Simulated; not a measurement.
# Fe4C4O12, PBE +U: a self-consistent calculation at fixed positions

Program: an electronic-structure code (development build), plane waves with its own PAW datasets. The cell matches entry 9015167 of the Crystallography Open Database, at 1.044 times its volume per atom.

## Input

Lengths are in Å, energies in eV and positions fractional. Keys for the starting density, mixing and convergence are left out.

```yaml
crystal:
  lattice:
    - [2.29245058, 1.32354398, 4.55547825]
    - [-4.58490116, 2.64708797, 9.1109565]
    - [0.0, -2.64709811, 4.55547825]
  atoms:
    - { symbol: Fe, position: [0.0, 0.0, 0.0], spin: 4.0 }
    - { symbol: Fe, position: [0.0, 0.5, 0.0], spin: 4.0 }
    - { symbol: Fe, position: [0.5, 0.25, 0.5], spin: 4.0 }
    - { symbol: Fe, position: [0.5, 0.75, 0.5], spin: 4.0 }
    - { symbol: C, position: [0.25, 0.125, 0.25] }
    - { symbol: C, position: [0.25, 0.625, 0.25] }
    - { symbol: C, position: [0.75, 0.375, 0.75] }
    - { symbol: C, position: [0.75, 0.875, 0.75] }
    - { symbol: O, position: [0.5279, 0.48605, 0.25] }
    - { symbol: O, position: [0.5279, 0.98605, 0.25] }
    - { symbol: O, position: [0.25, 0.26395, 0.9721] }
    - { symbol: O, position: [0.25, 0.76395, 0.9721] }
    - { symbol: O, position: [0.9721, 0.125, 0.5279] }
    - { symbol: O, position: [0.9721, 0.625, 0.5279] }
    - { symbol: O, position: [0.4721, 0.01395, 0.75] }
    - { symbol: O, position: [0.4721, 0.51395, 0.75] }
    - { symbol: O, position: [0.75, 0.23605, 0.0279] }
    - { symbol: O, position: [0.75, 0.73605, 0.0279] }
    - { symbol: O, position: [0.0279, 0.375, 0.4721] }
    - { symbol: O, position: [0.0279, 0.875, 0.4721] }
kpoints:
  mp_grid: { grid: [5, 3, 5], shift: [0.0, 0.5, 0.0] }
magnetization:
  spin_polarized: true
scf:
  occupations: { method: fermi_dirac }
  lower_state_search: full
hamiltonian:
  pseudopotentials: { kind: paw }
  xc: pbe
  hubbard:
    projectors: all-electron-ortho-atomic
    sites: [{ species: Fe, l: d, u_eff: 4.48 }]
basis:
  ecutwfc: 420
```

## Result

- Free energy: -25722.6011 eV per cell, -1286.1301 eV per atom (its zero depends on the PAW datasets)
- Energy extrapolated to zero smearing: -25722.6011 eV per cell
- Valence electrons: 152
- k-points at the start of the run: 38 (the crystal's symmetry wasn't imposed)
- Spin: collinear
- Total spin moment of the cell: about 0.0 μB

Electrons near each atom are the smooth valence density's integral over a sphere (radii in Å: Fe 1.40, C 1.06, O 0.95). The spheres may overlap, only waves up to 11 Å⁻¹ are summed, and the values aren't ionic charges. The spin moments are the program's own, from other spheres that don't overlap.

| Atom | Electrons | Spin moment, μB |
|---|---|---|
| Fe 1 | 15.90 | -3.36 |
| Fe 2 | 15.90 | -3.36 |
| Fe 3 | 15.90 | 3.36 |
| Fe 4 | 15.90 | 3.36 |
| C 5 | 6.13 | 0.00 |
| C 6 | 6.13 | 0.00 |
| C 7 | 6.13 | 0.00 |
| C 8 | 6.13 | 0.00 |
| O 9 | 6.07 | 0.00 |
| O 10 | 6.07 | 0.00 |
| O 11 | 6.07 | 0.00 |
| O 12 | 6.07 | 0.00 |
| O 13 | 6.07 | 0.00 |
| O 14 | 6.07 | 0.00 |
| O 15 | 6.07 | 0.00 |
| O 16 | 6.07 | 0.00 |
| O 17 | 6.07 | 0.00 |
| O 18 | 6.07 | 0.00 |
| O 19 | 6.07 | 0.00 |
| O 20 | 6.07 | 0.00 |

Long-wave Fourier components of the smooth valence density, as its integral over the cell times exp(-iG·r), in electrons:

| h k l | d, Å | Re | Im |
|---|---|---|---|
| 0 0 1 | 3.813 | -0.06 | 0.00 |
| 0 2 0 | 3.813 | 0.06 | 0.00 |
| 1 0 1 | 3.433 | 26.8 | 0.00 |
| 0 2 1 | 3.433 | 26.6 | 0.00 |
| 1 2 0 | 3.433 | 26.8 | 0.00 |
| 1 2 2 | 2.590 | 58.8 | 0.00 |
| 1 4 1 | 2.590 | 58.8 | 0.00 |
| 2 2 1 | 2.590 | 58.9 | 0.00 |
| 0 2 -1 | 2.292 | 25.0 | 0.00 |
| 1 0 -1 | 2.292 | 24.8 | 0.00 |
| 1 -2 0 | 2.292 | 24.9 | 0.00 |
| 2 4 2 | 2.278 | -10.4 | 0.00 |
| 2 2 2 | 2.251 | -0.40 | 0.00 |
| 2 4 1 | 2.251 | 0.39 | 0.00 |

This state isn't known to be the ground state.
